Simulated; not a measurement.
# Pb2Ti2O6, r2SCAN +U: a self-consistent calculation at fixed positions

Program: an electronic-structure code (development build), plane waves with its own PAW datasets. The cell matches entry 2107528 of the Crystallography Open Database, at 1.047 times its volume per atom.

## Input

Lengths are in Å, energies in eV and positions fractional. Keys for the starting density, mixing and convergence are left out.

```yaml
crystal:
  lattice:
    - [4.01142756, 4.01142756, 0.0]
    - [0.0, 4.01142756, 4.07824576]
    - [4.01142756, 0.0, 4.07824576]
  atoms:
    - { symbol: Pb, position: [0.0, 0.0, 0.0] }
    - { symbol: Pb, position: [0.5, 0.5, 0.5] }
    - { symbol: Ti, position: [0.2385, 0.2615, 0.2615] }
    - { symbol: Ti, position: [0.7385, 0.7615, 0.7615] }
    - { symbol: O, position: [0.4695, 0.0305, 0.0305] }
    - { symbol: O, position: [0.9695, 0.5305, 0.5305] }
    - { symbol: O, position: [0.4685, 0.5315, 0.0315] }
    - { symbol: O, position: [0.9685, 0.0315, 0.5315] }
    - { symbol: O, position: [0.4685, 0.0315, 0.5315] }
    - { symbol: O, position: [0.9685, 0.5315, 0.0315] }
kpoints:
  mp_grid: { grid: [4, 4, 4], shift: [0.0, 0.5, 0.5] }
magnetization:
  spin_polarized: true
scf:
  occupations: { method: cold, width: 0.298 }
hamiltonian:
  pseudopotentials: { kind: paw }
  xc: r2scan
  hubbard:
    projectors: all-electron-ortho-atomic
    sites: [{ species: Ti, l: d, u_eff: 5.22 }]
basis:
  ecutwfc: 500
```

## Result

- Free energy: -32262.9165 eV per cell, -3226.2917 eV per atom (its zero depends on the PAW datasets)
- Energy extrapolated to zero smearing: -32262.9165 eV per cell
- Valence electrons: 88
- k-points at the start of the run: 11
- Spin: collinear, with every site's spin moment under 0.01 μB

Electrons near each atom are the smooth valence density's integral over a sphere (radii in Å: Pb 1.40, Ti 1.40, O 0.95). The spheres may overlap, only waves up to 11 Å⁻¹ are summed, and the values aren't ionic charges.

| Atom | Electrons |
|---|---|
| Pb 1 | 11.75 |
| Pb 2 | 11.75 |
| Ti 3 | 11.42 |
| Ti 4 | 11.42 |
| O 5 | 5.72 |
| O 6 | 5.72 |
| O 7 | 5.73 |
| O 8 | 5.73 |
| O 9 | 5.73 |
| O 10 | 5.73 |

Long-wave Fourier components of the smooth valence density, as its integral over the cell times exp(-iG·r), in electrons:

| h k l | d, Å | Re | Im |
|---|---|---|---|
| 0 1 1 | 4.078 | -7.50 | 6.52 |
| 1 0 1 | 4.011 | -8.50 | 0.00 |
| 1 1 0 | 4.011 | -8.50 | 0.00 |
| 1 0 -1 | 2.860 | 19.4 | -1.36 |
| 1 1 2 | 2.860 | 19.4 | 1.36 |
| 1 2 1 | 2.860 | 19.4 | 1.36 |
| 1 -1 0 | 2.860 | 19.4 | -1.36 |
| 2 1 1 | 2.837 | 18.7 | 0.00 |
| 0 1 -1 | 2.837 | 18.7 | 0.00 |
| 0 0 2 | 2.329 | 20.3 | -6.91 |
| 0 2 0 | 2.329 | 20.3 | -6.91 |
| 2 0 0 | 2.329 | 20.3 | 6.91 |
| 2 2 2 | 2.329 | 20.3 | -6.91 |
| 0 2 2 | 2.039 | 31.5 | -16.1 |

This state isn't known to be the ground state.
